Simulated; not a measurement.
# Ge2BaH, r2SCAN: a self-consistent calculation at fixed positions

Program: an electronic-structure code (development build), plane waves with its own PAW datasets. The cell is a known structure type with other elements put in, then strained and with its atoms displaced. It was generated, and needn't be a real material.

## Input

Lengths are in Å, energies in eV and positions fractional. Keys for the starting density, mixing and convergence are left out.

```yaml
crystal:
  lattice:
    - [2.271249, 3.826288, -0.108363]
    - [-2.151262, 3.757014, 0.020641]
    - [-0.154455, -0.060638, 5.440307]
  atoms:
    - { symbol: Ge, position: [0.330429, 0.35117, 0.4533] }
    - { symbol: Ba, position: [0.004927, 0.996443, 0.008057] }
    - { symbol: Ge, position: [0.677395, 0.652279, 0.535649] }
    - { symbol: H, position: [0.675263, 0.691878, 0.872696] }
kpoints:
  mp_grid: { grid: [5, 5, 4], shift: [0.5, 0.0, 0.5] }
magnetization:
  spin_polarized: false
scf:
  occupations: { method: fermi_dirac }
  lower_state_search: "off"
hamiltonian:
  pseudopotentials: { kind: paw }
  xc: r2scan
basis:
  ecutwfc: 500
```

## Result

- Free energy: -14587.5305 eV per cell, -3646.8826 eV per atom (its zero depends on the PAW datasets)
- Energy extrapolated to zero smearing: -14587.5001 eV per cell
- Valence electrons: 39
- k-points at the start of the run: 50
- Spin: not polarised

Electrons near each atom are the smooth valence density's integral over a sphere (radii in Å: Ge 1.40, Ba 1.40, H 0.66). The spheres may overlap, only waves up to 11 Å⁻¹ are summed, and the values aren't ionic charges.

| Atom | Electrons |
|---|---|
| Ge 1 | 12.95 |
| Ba 2 | 7.36 |
| Ge 3 | 12.94 |
| H 4 | 0.66 |

Long-wave Fourier components of the smooth valence density, as its integral over the cell times exp(-iG·r), in electrons:

| h k l | d, Å | Re | Im |
|---|---|---|---|
| 0 0 1 | 5.433 | -16.3 | -0.56 |
| 1 0 0 | 3.867 | -5.58 | 0.75 |
| 1 1 0 | 3.790 | -5.48 | -0.22 |
| 0 1 0 | 3.766 | -8.26 | 0.94 |
| 1 0 -1 | 3.245 | 17.8 | 0.00 |
| 0 1 1 | 3.151 | 10.1 | 0.45 |
| 1 1 -1 | 3.140 | 6.96 | -0.24 |
| 1 1 1 | 3.077 | 16.6 | -0.94 |
| 1 0 1 | 3.064 | 7.10 | 0.04 |
| 0 1 -1 | 3.041 | 18.8 | 0.21 |
| 0 0 2 | 2.716 | 18.4 | 1.46 |
| 1 0 -2 | 2.289 | -11.2 | 1.77 |
| 0 1 2 | 2.244 | -0.61 | -0.34 |
| 1 1 -2 | 2.230 | 1.99 | 0.33 |

This state isn't known to be the ground state.
